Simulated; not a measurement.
# Si2PtLa, a composed functional: a self-consistent calculation at fixed positions

Program: an electronic-structure code (development build), plane waves with its own PAW datasets. The cell is a crystal's, with a point defect. It was generated, and needn't be a real material.

## Input

Lengths are in Å, energies in eV and positions fractional. Keys for the starting density, mixing and convergence are left out.

```yaml
crystal:
  lattice:
    - [-0.101243, 4.378205, -0.110642]
    - [4.285439, -0.101243, -0.006041]
    - [2.099022, 2.265305, -5.216242]
  atoms:
    - { symbol: Si, position: [0.381709, 0.393616, 0.244209] }
    - { symbol: Si, position: [0.612652, 0.607399, 0.766225] }
    - { symbol: Pt, position: [0.748512, 0.259949, 0.499511] }
    - { symbol: La, position: [0.019017, 0.99435, 0.002551] }
kpoints:
  mp_grid: { grid: [5, 5, 4], shift: [0.5, 0.0, 0.0] }
magnetization:
  spin_polarized: false
scf:
  occupations: { method: fermi_dirac, width: 0.0157 }
  lower_state_search: "off"
hamiltonian:
  pseudopotentials: { kind: paw }
  xc: { exchange: r2scan, correlation: pbesol }
basis:
  ecutwfc: 500
```

## Result

- Free energy: -20110.4119 eV per cell, -5027.6030 eV per atom (its zero depends on the PAW datasets)
- Energy extrapolated to zero smearing: -20110.4106 eV per cell
- Valence electrons: 37
- k-points at the start of the run: 51
- Spin: not polarised

Electrons near each atom are the smooth valence density's integral over a sphere (radii in Å: Si 1.40, Pt 1.40, La 1.40). The spheres may overlap, only waves up to 11 Å⁻¹ are summed, and the values aren't ionic charges.

| Atom | Electrons |
|---|---|
| Si 1 | 3.27 |
| Si 2 | 3.30 |
| Pt 3 | 17.04 |
| La 4 | 8.13 |

Long-wave Fourier components of the smooth valence density, as the integral over the cell of the density times exp(-iG·r), in electrons:

| h k l | d, Å | Re | Im |
|---|---|---|---|
| 0 0 1 | 5.153 | -7.29 | -0.18 |
| 1 0 1 | 4.098 | 3.23 | -14.4 |
| 0 1 1 | 3.961 | 3.99 | 13.5 |
| 1 0 0 | 3.953 | 2.70 | 12.6 |
| 0 1 0 | 3.948 | 1.90 | -13.1 |
| 1 -1 0 | 3.133 | -4.79 | -1.41 |
| 1 1 1 | 2.989 | -4.98 | 0.14 |
| 1 0 2 | 2.769 | 4.20 | 9.39 |
| 1 -1 1 | 2.716 | 13.3 | 0.19 |
| 0 1 2 | 2.686 | 3.58 | -9.64 |
| 0 1 -1 | 2.674 | 4.50 | 9.72 |
| 1 -1 -1 | 2.639 | 12.7 | 0.24 |
| 1 0 -1 | 2.638 | 3.81 | -9.66 |
| 1 1 2 | 2.629 | 12.5 | -0.82 |

This state isn't known to be the ground state.
